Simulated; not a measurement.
# Rh3Ce, PBE: a self-consistent calculation at fixed positions

Program: an electronic-structure code (development build), plane waves with its own PAW datasets. The cell matches entry 1524497 of the Crystallography Open Database, at 1.036 times its volume per atom.

## Input

Lengths are in Å, energies in eV and positions fractional. Keys for the starting density, mixing and convergence are left out.

```yaml
crystal:
  lattice:
    - [4.071219, 0.0, 0.0]
    - [0.0, 4.071219, 0.0]
    - [0.0, 0.0, 4.071219]
  atoms:
    - { symbol: Rh, position: [0.0, 0.5, 0.5] }
    - { symbol: Rh, position: [0.5, 0.0, 0.5] }
    - { symbol: Rh, position: [0.5, 0.5, 0.0] }
    - { symbol: Ce, position: [0.0, 0.0, 0.0] }
kpoints:
  mp_grid: { grid: [5, 5, 5], shift: [0.5, 0.5, 0.5] }
magnetization:
  spin_polarized: false
scf:
  occupations: { method: fermi_dirac }
  lower_state_search: "off"
hamiltonian:
  pseudopotentials: { kind: paw }
  xc: pbe
basis:
  ecutwfc: 420
```

## Result

- Free energy: -25786.7781 eV per cell, -6446.6945 eV per atom (its zero depends on the PAW datasets)
- Energy extrapolated to zero smearing: -25786.7110 eV per cell
- Valence electrons: 63
- k-points at the start of the run: 10
- Spin: not polarised

Electrons near each atom are the smooth valence density's integral over a sphere (radii in Å: Rh 1.40, Ce 1.40). The spheres may overlap, only waves up to 11 Å⁻¹ are summed, and the values aren't ionic charges.

| Atom | Electrons |
|---|---|
| Rh 1 | 16.28 |
| Rh 2 | 16.28 |
| Rh 3 | 16.28 |
| Ce 4 | 9.64 |

Long-wave Fourier components of the smooth valence density, as its integral over the cell times exp(-iG·r), in electrons:

| h k l | d, Å | Re | Im |
|---|---|---|---|
| 0 0 1 | 4.071 | -6.15 | 0.00 |
| 0 1 0 | 4.071 | -6.15 | 0.00 |
| 1 0 0 | 4.071 | -6.15 | 0.00 |
| 0 1 1 | 2.879 | -6.11 | 0.00 |
| 0 1 -1 | 2.879 | -6.11 | 0.00 |
| 1 0 1 | 2.879 | -6.11 | 0.00 |
| 1 0 -1 | 2.879 | -6.11 | 0.00 |
| 1 1 0 | 2.879 | -6.11 | 0.00 |
| 1 -1 0 | 2.879 | -6.11 | 0.00 |
| 1 1 1 | 2.350 | 27.5 | 0.00 |
| 1 1 -1 | 2.350 | 27.5 | 0.00 |
| 1 -1 1 | 2.350 | 27.5 | 0.00 |
| 1 -1 -1 | 2.350 | 27.5 | 0.00 |
| 0 0 2 | 2.036 | 22.1 | 0.00 |

This state isn't known to be the ground state.
